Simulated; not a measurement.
# WOCl4, a composed functional: a self-consistent calculation at fixed positions

Program: an electronic-structure code (development build), plane waves with its own PAW datasets. The cell is strained, with displaced atoms. It was generated, and needn't be a real material.

## Input

Lengths are in Å, energies in eV and positions fractional. Keys for the starting density, mixing and convergence are left out.

```yaml
crystal:
  lattice:
    - [0.075296, -0.009609, 3.958806]
    - [4.190633, -4.23522, 2.069515]
    - [4.005675, 4.125558, -1.909687]
  atoms:
    - { symbol: W, position: [0.998673, 0.988526, 0.996706] }
    - { symbol: O, position: [0.558189, 0.986862, 0.001711] }
    - { symbol: Cl, position: [0.332768, 0.808874, 0.324795] }
    - { symbol: Cl, position: [0.14223, 0.67823, 0.80089] }
    - { symbol: Cl, position: [0.823513, 0.204586, 0.683973] }
    - { symbol: Cl, position: [0.017067, 0.325314, 0.183173] }
kpoints:
  mp_grid: { grid: [4, 2, 2], shift: [0, 0, 0] }
magnetization:
  spin_polarized: false
scf:
  occupations: { method: fermi_dirac, width: 0.0175 }
hamiltonian:
  pseudopotentials: { kind: paw }
  xc: { preset: r2scan0, exx: 0.082 }
basis:
  ecutwfc: 500
```

## Result

The hybrid ran on the mesh above. Its free energy and density were then corrected to a 5×3×3 mesh, by adding the change that an r2SCAN run showed between the two meshes.

- Free energy: -15303.3847 eV per cell, -2550.5641 eV per atom (its zero depends on the PAW datasets)
- Valence electrons: 48
- k-points at the start of the run: 12
- Spin: not polarised

Electrons near each atom are the smooth valence density's integral over a sphere (radii in Å: W 1.40, O 0.95, Cl 1.28). The spheres may overlap, only waves up to 11 Å⁻¹ are summed, and the values aren't ionic charges.

| Atom | Electrons |
|---|---|
| W 1 | 13.15 |
| O 2 | 5.80 |
| Cl 3 | 6.31 |
| Cl 4 | 6.35 |
| Cl 5 | 6.29 |
| Cl 6 | 6.28 |

Long-wave Fourier components of the smooth valence density, as the integral over the cell of the density times exp(-iG·r), in electrons:

| h k l | d, Å | Re | Im |
|---|---|---|---|
| 0 1 0 | 5.925 | 15.4 | 1.09 |
| 0 0 1 | 5.771 | 16.0 | 0.47 |
| 0 1 -1 | 4.174 | 11.3 | 0.68 |
| 0 1 1 | 4.095 | 11.6 | 0.44 |
| 1 1 0 | 3.617 | 10.2 | -1.78 |
| 1 1 -1 | 3.581 | 9.67 | -1.97 |
| 1 0 0 | 3.570 | 10.6 | -1.81 |
| 1 0 -1 | 3.510 | 10.5 | -1.72 |
| 0 2 0 | 2.962 | 1.61 | 2.33 |
| 0 0 2 | 2.885 | 2.02 | -0.05 |
| 1 2 0 | 2.759 | 0.88 | 2.49 |
| 1 2 -1 | 2.755 | -6.73 | 7.28 |
| 1 1 1 | 2.723 | -6.29 | 6.64 |
| 1 0 1 | 2.713 | 1.51 | 2.63 |

This state isn't known to be the ground state.
